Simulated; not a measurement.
# YSb, PBEsol: a self-consistent calculation at fixed positions

Program: an electronic-structure code (development build), plane waves with its own PAW datasets. The cell is a known structure type with other elements put in, at an estimated volume. It was generated, and needn't be a real material.

## Input

Lengths are in Å, energies in eV and positions fractional. Keys for the starting density, mixing and convergence are left out.

```yaml
crystal:
  lattice:
    - [3.705364, 0.0, 0.0]
    - [0.0, 3.705364, 0.0]
    - [0.0, 0.0, 3.705364]
  atoms:
    - { symbol: "Y", position: [0.5, 0.5, 0.5] }
    - { symbol: Sb, position: [0.0, 0.0, 0.0] }
kpoints:
  mp_grid: { grid: [5, 5, 5], shift: [0.0, 0.0, 0.0] }
magnetization:
  spin_polarized: false
scf:
  occupations: { method: gaussian, width: 0.098 }
  lower_state_search: "off"
hamiltonian:
  pseudopotentials: { kind: paw }
  xc: pbesol
basis:
  ecutwfc: 420
```

## Result

- Free energy: -10204.9105 eV per cell, -5102.4552 eV per atom (its zero depends on the PAW datasets)
- Energy extrapolated to zero smearing: -10204.9045 eV per cell
- Valence electrons: 26
- k-points at the start of the run: 10
- Spin: not polarised

Electrons near each atom are the smooth valence density's integral over a sphere (radii in Å: Y 1.40, Sb 1.40). The spheres may overlap, only waves up to 11 Å⁻¹ are summed, and the values aren't ionic charges.

| Atom | Electrons |
|---|---|
| Y 1 | 8.91 |
| Sb 2 | 13.28 |

Long-wave Fourier components of the smooth valence density, as its integral over the cell times exp(-iG·r), in electrons:

| h k l | d, Å | Re | Im |
|---|---|---|---|
| 0 0 1 | 3.705 | 3.97 | 0.00 |
| 0 1 0 | 3.705 | 3.97 | 0.00 |
| 1 0 0 | 3.705 | 3.97 | 0.00 |
| 0 1 1 | 2.620 | 12.3 | 0.00 |
| 0 1 -1 | 2.620 | 12.3 | 0.00 |
| 1 0 1 | 2.620 | 12.3 | 0.00 |
| 1 0 -1 | 2.620 | 12.3 | 0.00 |
| 1 1 0 | 2.620 | 12.3 | 0.00 |
| 1 -1 0 | 2.620 | 12.3 | 0.00 |
| 1 1 1 | 2.139 | 2.99 | 0.00 |
| 1 1 -1 | 2.139 | 2.99 | 0.00 |
| 1 -1 1 | 2.139 | 2.99 | 0.00 |
| 1 -1 -1 | 2.139 | 2.99 | 0.00 |
| 0 0 2 | 1.853 | 7.62 | 0.00 |

This state isn't known to be the ground state.
